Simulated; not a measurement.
# Fe2C2O6, PBE +U: a self-consistent calculation at fixed positions

Program: an electronic-structure code (development build), plane waves with its own PAW datasets. The cell matches entry 9016709 of the Crystallography Open Database, at 1.040 times its volume per atom.

## Input

Lengths are in Å, energies in eV and positions fractional. Keys for the starting density, mixing and convergence are left out.

```yaml
crystal:
  lattice:
    - [2.20211472, 1.27139071, 4.21375437]
    - [-2.20211472, 1.27139071, 4.21375437]
    - [0.0, -2.54278141, 4.21375437]
  atoms:
    - { symbol: Fe, position: [0.0, 0.0, 0.0] }
    - { symbol: Fe, position: [0.5, 0.5, 0.5] }
    - { symbol: C, position: [0.25, 0.25, 0.25] }
    - { symbol: C, position: [0.75, 0.75, 0.75] }
    - { symbol: O, position: [0.5396, 0.9604, 0.25] }
    - { symbol: O, position: [0.25, 0.5396, 0.9604] }
    - { symbol: O, position: [0.9604, 0.25, 0.5396] }
    - { symbol: O, position: [0.4604, 0.0396, 0.75] }
    - { symbol: O, position: [0.75, 0.4604, 0.0396] }
    - { symbol: O, position: [0.0396, 0.75, 0.4604] }
kpoints:
  mp_grid: { grid: [5, 5, 5], shift: [0.5, 0.5, 0.5] }
magnetization:
  spin_polarized: false
scf:
  occupations: { method: methfessel_paxton, width: 0.0183 }
hamiltonian:
  pseudopotentials: { kind: paw }
  xc: pbe
  hubbard:
    projectors: all-electron-ortho-atomic
    sites: [{ species: Fe, l: d, u_eff: 2.16 }]
basis:
  ecutwfc: 420
```

## Result

- Free energy: -12859.3867 eV per cell, -1285.9387 eV per atom (its zero depends on the PAW datasets)
- Energy extrapolated to zero smearing: -12859.3867 eV per cell
- Valence electrons: 76
- k-points at the start of the run: 19
- Spin: not polarised

Electrons near each atom are the smooth valence density's integral over a sphere (radii in Å: Fe 1.40, C 1.06, O 0.95). The spheres may overlap, only waves up to 11 Å⁻¹ are summed, and the values aren't ionic charges.

| Atom | Electrons |
|---|---|
| Fe 1 | 17.30 |
| Fe 2 | 17.30 |
| C 3 | 6.13 |
| C 4 | 6.13 |
| O 5 | 6.10 |
| O 6 | 6.10 |
| O 7 | 6.10 |
| O 8 | 6.10 |
| O 9 | 6.10 |
| O 10 | 6.10 |

Eigenvalues of the Hubbard occupation matrices (for one spin):

- Fe 1 3d: 0.22 0.22 0.96 0.97 0.97
- Fe 2 3d: 0.22 0.22 0.96 0.97 0.97

Long-wave Fourier components of the smooth valence density, as its integral over the cell times exp(-iG·r), in electrons:

| h k l | d, Å | Re | Im |
|---|---|---|---|
| 1 1 0 | 3.266 | 14.8 | 0.00 |
| 0 1 1 | 3.266 | 14.8 | 0.00 |
| 1 0 1 | 3.266 | 14.8 | 0.00 |
| 1 2 1 | 2.433 | 26.9 | 0.00 |
| 2 1 1 | 2.433 | 26.9 | 0.00 |
| 1 1 2 | 2.433 | 26.9 | 0.00 |
| 0 1 -1 | 2.202 | 11.8 | 0.00 |
| 1 0 -1 | 2.202 | 11.8 | 0.00 |
| 1 -1 0 | 2.202 | 11.8 | 0.00 |
| 2 2 2 | 2.107 | -4.19 | 0.00 |
| 0 2 1 | 1.952 | 14.2 | 0.00 |
| 1 2 0 | 1.952 | -14.2 | 0.00 |
| 2 0 1 | 1.952 | -14.2 | 0.00 |
| 2 1 0 | 1.952 | 14.2 | 0.00 |

This state isn't known to be the ground state.
